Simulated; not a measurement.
# Cu3NbS4, r2SCAN: a self-consistent calculation at fixed positions

Program: an electronic-structure code (development build), plane waves with its own PAW datasets. The cell is a slab in vacuum. It was generated, and needn't be a real material.

## Input

Lengths are in Å, energies in eV and positions fractional. Keys for the starting density, mixing and convergence are left out.

```yaml
crystal:
  lattice:
    - [5.298809, 0.0, 0.0]
    - [-0.046895, -5.354605, 0.0]
    - [0.0, 0.0, 21.22692008]
  atoms:
    - { symbol: Cu, position: [0.54551, 0.044641, 0.59457896] }
    - { symbol: Cu, position: [0.011211, 0.001954, 0.4583521] }
    - { symbol: Cu, position: [0.008796, 0.538047, 0.59956508] }
    - { symbol: Nb, position: [0.010124, 0.067717, 0.59331335] }
    - { symbol: S, position: [0.253644, 0.215257, 0.40043492] }
    - { symbol: S, position: [0.284744, 0.761865, 0.53195461] }
    - { symbol: S, position: [0.764985, 0.292071, 0.5314331] }
    - { symbol: S, position: [0.772862, 0.779842, 0.40329504] }
kpoints:
  mp_grid: { grid: [4, 4, 1], shift: [0.0, 0.0, 0.0] }
magnetization:
  spin_polarized: false
scf:
  occupations: { method: fermi_dirac }
  lower_state_search: "off"
hamiltonian:
  pseudopotentials: { kind: paw }
  xc: r2scan
efield:
  axis: 3
  dipole_correction: true
basis:
  ecutwfc: 500
```

## Result

- Free energy: -28074.1398 eV per cell, -3509.2675 eV per atom (its zero depends on the PAW datasets)
- Energy extrapolated to zero smearing: -28073.9712 eV per cell
- Valence electrons: 94
- k-points at the start of the run: 10
- Spin: not polarised

Electrons near each atom are the smooth valence density's integral over a sphere (radii in Å: Cu 1.40, Nb 1.40, S 1.32). The spheres may overlap, only waves up to 11 Å⁻¹ are summed, and the values aren't ionic charges.

| Atom | Electrons |
|---|---|
| Cu 1 | 18.59 |
| Cu 2 | 18.89 |
| Cu 3 | 18.49 |
| Nb 4 | 11.41 |
| S 5 | 5.02 |
| S 6 | 5.25 |
| S 7 | 5.51 |
| S 8 | 5.04 |

Long-wave Fourier components of the smooth valence density, as its integral over the cell times exp(-iG·r), in electrons:

| h k l | d, Å | Re | Im |
|---|---|---|---|
| 0 0 1 | 21.227 | -81.0 | 19.2 |
| 0 0 2 | 10.614 | 47.5 | -30.4 |
| 0 0 3 | 7.076 | -7.05 | 29.0 |
| 0 1 0 | 5.355 | 27.2 | -4.92 |
| 0 0 4 | 5.307 | -25.5 | -15.6 |
| 1 0 0 | 5.299 | 27.9 | 2.14 |
| 0 1 1 | 5.192 | -22.5 | 2.89 |
| 0 1 -1 | 5.192 | -27.4 | 5.28 |
| 1 0 1 | 5.141 | -27.2 | -0.21 |
| 1 0 -1 | 5.141 | -22.7 | -3.11 |
| 0 1 2 | 4.781 | 14.8 | 0.89 |
| 0 1 -2 | 4.781 | 22.8 | -4.78 |
| 1 0 2 | 4.741 | 21.0 | -0.33 |
| 1 0 -2 | 4.741 | 13.5 | 1.10 |

This state isn't known to be the ground state.
